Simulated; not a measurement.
# Cl6Pr2, BLYP +U: a self-consistent calculation at fixed positions

Program: an electronic-structure code (development build), plane waves with its own PAW datasets. The cell is a known structure type with other elements put in, at an estimated volume. It was generated, and needn't be a real material.

## Input

Lengths are in Å, energies in eV and positions fractional. Keys for the starting density, mixing and convergence are left out.

```yaml
crystal:
  lattice:
    - [3.730354, 6.46116, 0.0]
    - [-3.730354, 6.46116, 0.0]
    - [0.0, 0.0, 4.157767]
  atoms:
    - { symbol: Cl, position: [0.2971, 0.0858, 0.25] }
    - { symbol: Cl, position: [0.9142, 0.3829, 0.75] }
    - { symbol: Cl, position: [0.6171, 0.2971, 0.25] }
    - { symbol: Cl, position: [0.7029, 0.9142, 0.75] }
    - { symbol: Cl, position: [0.0858, 0.6171, 0.25] }
    - { symbol: Cl, position: [0.3829, 0.7029, 0.75] }
    - { symbol: Pr, position: [0.6667, 0.6666, 0.25] }
    - { symbol: Pr, position: [0.3334, 0.3333, 0.75] }
kpoints:
  mp_grid: { grid: [3, 3, 4], shift: [0.0, 0.0, 0.0] }
magnetization:
  spin_polarized: false
scf:
  occupations: { method: fermi_dirac, width: 0.1302 }
hamiltonian:
  pseudopotentials: { kind: paw }
  xc: blyp
  hubbard:
    projectors: all-electron-ortho-atomic
    sites: [{ species: Pr, l: f, u_eff: 5.14 }]
basis:
  ecutwfc: 420
```

## Result

- Free energy: -20430.0785 eV per cell, -2553.7598 eV per atom (its zero depends on the PAW datasets)
- Energy extrapolated to zero smearing: -20430.0785 eV per cell
- Valence electrons: 68
- k-points at the start of the run: 19 (the crystal's symmetry wasn't imposed)
- Spin: not polarised

Electrons near each atom are the smooth valence density's integral over a sphere (radii in Å: Cl 1.28, Pr 1.40). The spheres may overlap, only waves up to 11 Å⁻¹ are summed, and the values aren't ionic charges.

| Atom | Electrons |
|---|---|
| Cl 1 | 6.28 |
| Cl 2 | 6.27 |
| Cl 3 | 6.27 |
| Cl 4 | 6.28 |
| Cl 5 | 6.27 |
| Cl 6 | 6.27 |
| Pr 7 | 10.22 |
| Pr 8 | 10.22 |

Eigenvalues of the Hubbard occupation matrices (for one spin):

- Pr 7 4f: 0.01 0.01 0.01 0.02 0.02 0.02 0.99
- Pr 8 4f: 0.01 0.01 0.01 0.02 0.02 0.02 0.99

Long-wave Fourier components of the smooth valence density, as its integral over the cell times exp(-iG·r), in electrons:

| h k l | d, Å | Re | Im |
|---|---|---|---|
| 0 1 0 | 6.461 | -12.3 | 0.00 |
| 1 0 0 | 6.461 | -12.3 | 0.00 |
| 1 1 0 | 6.461 | -12.3 | 0.00 |
| 1 -1 0 | 3.730 | 3.81 | -0.01 |
| 1 2 0 | 3.730 | 3.81 | 0.00 |
| 2 1 0 | 3.730 | 3.81 | 0.00 |
| 0 1 1 | 3.496 | 4.67 | 0.00 |
| 0 1 -1 | 3.496 | -4.67 | -0.01 |
| 1 0 1 | 3.496 | 4.67 | -0.01 |
| 1 0 -1 | 3.496 | -4.67 | 0.00 |
| 1 1 1 | 3.496 | -4.67 | 0.00 |
| 1 1 -1 | 3.496 | 4.67 | 0.00 |
| 0 2 0 | 3.231 | -7.94 | 0.00 |
| 2 0 0 | 3.231 | -7.94 | 0.00 |

This state isn't known to be the ground state.
